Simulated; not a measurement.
# Cs2Cl6AgSb, Hartree-Fock: a self-consistent calculation at fixed positions

Program: an electronic-structure code (development build), plane waves with its own PAW datasets. The cell is a crystal's, with a point defect. It was generated, and needn't be a real material.

## Input

Lengths are in Å, energies in eV and positions fractional. Keys for the starting density, mixing and convergence are left out.

```yaml
crystal:
  lattice:
    - [0.029636, 5.19681, 5.190638]
    - [5.182652, -0.035658, 5.255932]
    - [5.23581, 5.315262, -0.088816]
  atoms:
    - { symbol: Cs, position: [0.209766, 0.261928, 0.260083] }
    - { symbol: Cs, position: [0.725408, 0.747343, 0.781396] }
    - { symbol: Cl, position: [0.989435, 0.038056, 0.025032] }
    - { symbol: Ag, position: [0.515407, 0.492703, 0.517328] }
    - { symbol: Cl, position: [0.754227, 0.269291, 0.233721] }
    - { symbol: Cl, position: [0.261069, 0.757735, 0.232592] }
    - { symbol: Sb, position: [0.245385, 0.776642, 0.759171] }
    - { symbol: Cl, position: [0.756641, 0.246774, 0.763258] }
    - { symbol: Cl, position: [0.238032, 0.249565, 0.753174] }
    - { symbol: Cl, position: [0.756246, 0.796826, 0.186135] }
kpoints:
  mp_grid: { grid: [2, 2, 2], shift: [0, 0, 0] }
magnetization:
  spin_polarized: false
scf:
  occupations: { method: fermi_dirac }
hamiltonian:
  pseudopotentials: { kind: paw }
  xc: hf
total_charge: 1
basis:
  ecutwfc: 420
```

## Result

The hybrid ran on the mesh above. Its free energy and density were then corrected to a 3×3×3 mesh, by adding the change that a PBE run showed between the two meshes.

- Free energy: -31563.0013 eV per cell, -3156.3001 eV per atom (its zero depends on the PAW datasets)
- Valence electrons: 93
- k-points at the start of the run: 8
- Spin: not polarised

Electrons near each atom are the smooth valence density's integral over a sphere (radii in Å: Cs 1.40, Cl 1.28, Ag 1.40, Sb 1.40). The spheres may overlap, only waves up to 11 Å⁻¹ are summed, and the values aren't ionic charges.

| Atom | Electrons |
|---|---|
| Cs 1 | 6.64 |
| Cs 2 | 6.64 |
| Cl 3 | 5.95 |
| Ag 4 | 17.91 |
| Cl 5 | 6.31 |
| Cl 6 | 6.25 |
| Sb 7 | 12.49 |
| Cl 8 | 6.25 |
| Cl 9 | 6.11 |
| Cl 10 | 6.14 |

Long-wave Fourier components of the smooth valence density, as its integral over the cell times exp(-iG·r), in electrons:

| h k l | d, Å | Re | Im |
|---|---|---|---|
| 0 0 1 | 6.156 | -5.36 | 7.66 |
| 0 1 0 | 6.073 | -8.47 | 3.96 |
| 1 1 1 | 6.020 | -9.56 | 6.76 |
| 1 0 0 | 5.974 | -9.49 | -3.97 |
| 1 0 1 | 5.272 | 26.3 | -1.80 |
| 1 1 0 | 5.266 | 27.7 | -5.69 |
| 0 1 1 | 5.194 | 15.0 | 2.05 |
| 0 1 -1 | 3.781 | 24.7 | 3.64 |
| 1 1 2 | 3.729 | 11.0 | -1.64 |
| 1 0 -1 | 3.706 | 12.5 | 4.43 |
| 1 2 1 | 3.690 | 12.6 | 0.63 |
| 2 1 1 | 3.672 | 22.1 | -4.34 |
| 1 -1 0 | 3.671 | 11.4 | 0.49 |
| 1 0 2 | 3.215 | -7.77 | 10.1 |

This state isn't known to be the ground state.
